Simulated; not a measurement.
# Se4Sm2Tl2, PBE +U: a self-consistent calculation at fixed positions

Program: an electronic-structure code (development build), plane waves with its own PAW datasets. The cell is a known structure type with other elements put in, at an estimated volume. It was generated, and needn't be a real material.

## Input

Lengths are in Å, energies in eV and positions fractional. Keys for the starting density, mixing and convergence are left out.

```yaml
crystal:
  lattice:
    - [-4.04567931, 4.04567931, 3.44336799]
    - [4.04567931, -4.04567931, 3.44336799]
    - [4.04567931, 4.04567931, -3.44336799]
  atoms:
    - { symbol: Se, position: [0.6731, 0.1731, 0.8462] }
    - { symbol: Se, position: [0.1731, 0.3269, 0.5] }
    - { symbol: Se, position: [0.3269, 0.8269, 0.1538] }
    - { symbol: Se, position: [0.8269, 0.6731, 0.5] }
    - { symbol: Sm, position: [0.25, 0.25, 0.0] }
    - { symbol: Sm, position: [0.75, 0.75, 0.0] }
    - { symbol: Tl, position: [0.75, 0.25, 0.5] }
    - { symbol: Tl, position: [0.25, 0.75, 0.5] }
kpoints:
  mp_grid: { grid: [4, 4, 3], shift: [0.5, 0.5, 0.5] }
magnetization:
  spin_polarized: true
scf:
  occupations: { method: fermi_dirac }
hamiltonian:
  pseudopotentials: { kind: paw }
  xc: pbe
  hubbard:
    projectors: all-electron-ortho-atomic
    sites: [{ species: Sm, l: f, u_eff: 6.45 }]
basis:
  ecutwfc: 420
```

## Result

- Free energy: -61258.1125 eV per cell, -7657.2641 eV per atom (its zero depends on the PAW datasets)
- Energy extrapolated to zero smearing: -61258.0499 eV per cell
- Valence electrons: 122
- k-points at the start of the run: 16
- Spin: collinear
- Total spin moment of the cell: about 12.5 μB

Electrons near each atom are the smooth valence density's integral over a sphere (radii in Å: Se 1.40, Sm 1.40, Tl 1.40). The spheres may overlap, only waves up to 11 Å⁻¹ are summed, and the values aren't ionic charges. The spin moments are the program's own, from other spheres that don't overlap.

| Atom | Electrons | Spin moment, μB |
|---|---|---|
| Se 1 | 15.04 | -0.02 |
| Se 2 | 15.04 | -0.02 |
| Se 3 | 15.04 | -0.02 |
| Se 4 | 15.04 | -0.02 |
| Sm 5 | 13.76 | 6.09 |
| Sm 6 | 13.76 | 6.09 |
| Tl 7 | 11.47 | 0.01 |
| Tl 8 | 11.47 | 0.01 |

Long-wave Fourier components of the smooth valence density, as its integral over the cell times exp(-iG·r), in electrons:

| h k l | d, Å | Re | Im |
|---|---|---|---|
| 0 0 1 | 5.721 | -7.49 | 0.00 |
| 1 -1 0 | 5.721 | -7.49 | 0.00 |
| 1 -1 1 | 4.046 | 10.8 | 0.00 |
| 1 -1 -1 | 4.046 | 10.8 | 0.00 |
| 1 1 -1 | 3.443 | 11.9 | 0.00 |
| 0 1 1 | 3.203 | 33.1 | 0.00 |
| 0 1 -2 | 3.203 | -33.1 | 0.00 |
| 1 0 1 | 3.203 | -33.1 | 0.00 |
| 1 0 -2 | 3.203 | 33.1 | 0.00 |
| 1 -2 0 | 3.203 | -33.1 | 0.00 |
| 1 -2 1 | 3.203 | 33.1 | 0.00 |
| 2 -1 0 | 3.203 | 33.1 | 0.00 |
| 2 -1 -1 | 3.203 | -33.1 | 0.00 |
| 0 2 -1 | 2.950 | -13.1 | 0.00 |

This state isn't known to be the ground state. An open f shell has many self-consistent states, and a run often ends in a higher one.
